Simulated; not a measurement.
# PbS, a composed functional: a self-consistent calculation at fixed positions

Program: an electronic-structure code (development build), plane waves with its own PAW datasets. The cell matches entry 9013402 of the Crystallography Open Database, at 1.006 times its volume per atom.

## Input

Lengths are in Å, energies in eV and positions fractional. Keys for the starting density, mixing and convergence are left out.

```yaml
crystal:
  lattice:
    - [0.0, 2.97130283, 2.97130283]
    - [2.97130283, 0.0, 2.97130283]
    - [2.97130283, 2.97130283, 0.0]
  atoms:
    - { symbol: Pb, position: [0.0, 0.0, 0.0] }
    - { symbol: S, position: [0.5, 0.5, 0.5] }
kpoints:
  mp_grid: { grid: [5, 5, 5], shift: [0.0, 0.0, 0.0] }
magnetization:
  spin_polarized: false
scf:
  occupations: { method: fermi_dirac, width: 0.129 }
  lower_state_search: "off"
hamiltonian:
  pseudopotentials: { kind: paw }
  xc: { exchange: { rpbe: 0.1, pbe: 0.9 }, correlation: lyp }
basis:
  ecutwfc: 420
```

## Result

- Free energy: -12797.1961 eV per cell, -6398.5980 eV per atom (its zero depends on the PAW datasets)
- Energy extrapolated to zero smearing: -12797.1954 eV per cell
- Valence electrons: 20
- k-points at the start of the run: 10
- Spin: not polarised

Electrons near each atom are the smooth valence density's integral over a sphere (radii in Å: Pb 1.40, S 1.32). The spheres may overlap, only waves up to 11 Å⁻¹ are summed, and the values aren't ionic charges.

| Atom | Electrons |
|---|---|
| Pb 1 | 11.87 |
| S 2 | 5.28 |

Long-wave Fourier components of the smooth valence density, as its integral over the cell times exp(-iG·r), in electrons:

| h k l | d, Å | Re | Im |
|---|---|---|---|
| 0 0 1 | 3.431 | 5.15 | 0.00 |
| 0 1 0 | 3.431 | 5.15 | 0.00 |
| 1 0 0 | 3.431 | 5.15 | 0.00 |
| 1 1 1 | 3.431 | 5.15 | 0.00 |
| 0 1 1 | 2.971 | 10.0 | 0.00 |
| 1 0 1 | 2.971 | 10.0 | 0.00 |
| 1 1 0 | 2.971 | 10.0 | 0.00 |
| 0 1 -1 | 2.101 | 5.64 | 0.00 |
| 1 0 -1 | 2.101 | 5.64 | 0.00 |
| 1 1 2 | 2.101 | 5.64 | 0.00 |
| 1 2 1 | 2.101 | 5.64 | 0.00 |
| 1 -1 0 | 2.101 | 5.64 | 0.00 |
| 2 1 1 | 2.101 | 5.64 | 0.00 |
| 1 1 -1 | 1.792 | 3.08 | 0.00 |

This state isn't known to be the ground state.
